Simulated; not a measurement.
# GdRh, PBE: a self-consistent calculation at fixed positions

Program: an electronic-structure code (development build), plane waves with its own PAW datasets. The cell matches entry 1523669 of the Crystallography Open Database, at 1.007 times its volume per atom.

## Input

Lengths are in Å, energies in eV and positions fractional. Keys for the starting density, mixing and convergence are left out.

```yaml
crystal:
  lattice:
    - [3.442612, 0.0, 0.0]
    - [0.0, 3.442612, 0.0]
    - [0.0, 0.0, 3.442612]
  atoms:
    - { symbol: Gd, position: [0.0, 0.0, 0.0] }
    - { symbol: Rh, position: [0.5, 0.5, 0.5] }
kpoints:
  mp_grid: { grid: [5, 5, 5], shift: [0.5, 0.5, 0.5] }
magnetization:
  spin_polarized: false
scf:
  occupations: { method: fermi_dirac }
  lower_state_search: "off"
hamiltonian:
  pseudopotentials: { kind: paw }
  xc: pbe
basis:
  ecutwfc: 420
```

## Result

- Free energy: -15729.4558 eV per cell, -7864.7279 eV per atom (its zero depends on the PAW datasets)
- Energy extrapolated to zero smearing: -15729.0695 eV per cell
- Valence electrons: 35
- k-points at the start of the run: 10
- Spin: not polarised

Electrons near each atom are the smooth valence density's integral over a sphere (radii in Å: Gd 1.40, Rh 1.40). The spheres may overlap, only waves up to 11 Å⁻¹ are summed, and the values aren't ionic charges.

| Atom | Electrons |
|---|---|
| Gd 1 | 15.99 |
| Rh 2 | 16.20 |

Long-wave Fourier components of the smooth valence density, as its integral over the cell times exp(-iG·r), in electrons:

| h k l | d, Å | Re | Im |
|---|---|---|---|
| 0 0 1 | 3.443 | -0.20 | 0.00 |
| 0 1 0 | 3.443 | -0.20 | 0.00 |
| 1 0 0 | 3.443 | -0.20 | 0.00 |
| 0 1 1 | 2.434 | 17.3 | 0.00 |
| 0 1 -1 | 2.434 | 17.3 | 0.00 |
| 1 0 1 | 2.434 | 17.3 | 0.00 |
| 1 0 -1 | 2.434 | 17.3 | 0.00 |
| 1 1 0 | 2.434 | 17.3 | 0.00 |
| 1 -1 0 | 2.434 | 17.3 | 0.00 |
| 0 0 2 | 1.721 | 10.1 | 0.00 |
| 0 2 0 | 1.721 | 10.1 | 0.00 |
| 2 0 0 | 1.721 | 10.1 | 0.00 |
| 0 1 2 | 1.540 | -0.14 | 0.00 |
| 0 1 -2 | 1.540 | -0.14 | 0.00 |

This state isn't known to be the ground state.
